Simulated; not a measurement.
# Ge2S4, PBE: a self-consistent calculation at fixed positions

Program: an electronic-structure code (development build), plane waves with its own PAW datasets. The cell is a known structure type with other elements put in, then strained and with its atoms displaced. It was generated, and needn't be a real material.

## Input

Lengths are in Å, energies in eV and positions fractional. Keys for the starting density, mixing and convergence are left out.

```yaml
crystal:
  lattice:
    - [-0.068811, 5.346746, 0.095386]
    - [5.31705, -0.068811, 0.013164]
    - [2.612243, 2.55291, -4.778571]
  atoms:
    - { symbol: Ge, position: [0.505596, 0.497313, 0.00246] }
    - { symbol: S, position: [0.381103, 0.892338, 0.747564] }
    - { symbol: S, position: [0.114966, 0.141409, 0.252163] }
    - { symbol: S, position: [0.874899, 0.362493, 0.736484] }
    - { symbol: S, position: [0.641456, 0.613404, 0.252115] }
    - { symbol: Ge, position: [0.241508, 0.734077, 0.506782] }
kpoints:
  mp_grid: { grid: [4, 4, 4], shift: [0.5, 0.5, 0.5] }
magnetization:
  spin_polarized: false
scf:
  occupations: { method: gaussian, width: 0.011 }
  lower_state_search: "off"
hamiltonian:
  pseudopotentials: { kind: paw }
  xc: pbe
basis:
  ecutwfc: 420
```

## Result

- Free energy: -12199.7247 eV per cell, -2033.2875 eV per atom (its zero depends on the PAW datasets)
- Energy extrapolated to zero smearing: -12199.7247 eV per cell
- Valence electrons: 52
- k-points at the start of the run: 32
- Spin: not polarised

Electrons near each atom are the smooth valence density's integral over a sphere (radii in Å: Ge 1.40, S 1.32). The spheres may overlap, only waves up to 11 Å⁻¹ are summed, and the values aren't ionic charges.

| Atom | Electrons |
|---|---|
| Ge 1 | 13.23 |
| S 2 | 5.26 |
| S 3 | 5.28 |
| S 4 | 5.29 |
| S 5 | 5.30 |
| Ge 6 | 13.10 |

Long-wave Fourier components of the smooth valence density, as its integral over the cell times exp(-iG·r), in electrons:

| h k l | d, Å | Re | Im |
|---|---|---|---|
| 0 0 1 | 4.830 | -0.52 | 0.28 |
| 1 0 0 | 4.748 | -10.5 | -10.5 |
| 0 1 0 | 4.668 | -12.6 | 10.2 |
| 0 1 1 | 4.646 | -10.6 | -10.1 |
| 1 0 1 | 4.606 | -11.4 | 11.2 |
| 1 -1 0 | 3.818 | -0.04 | -0.05 |
| 1 1 1 | 3.720 | 0.04 | -1.08 |
| 1 -1 -1 | 3.027 | 19.6 | 10.2 |
| 1 1 0 | 2.989 | 18.7 | -9.11 |
| 1 -1 1 | 2.965 | 19.2 | -11.7 |
| 1 1 2 | 2.907 | 18.8 | 9.97 |
| 1 0 -1 | 2.803 | -10.2 | 9.37 |
| 0 1 -1 | 2.761 | -7.56 | -9.60 |
| 0 1 2 | 2.748 | -9.31 | 9.78 |

This state isn't known to be the ground state.
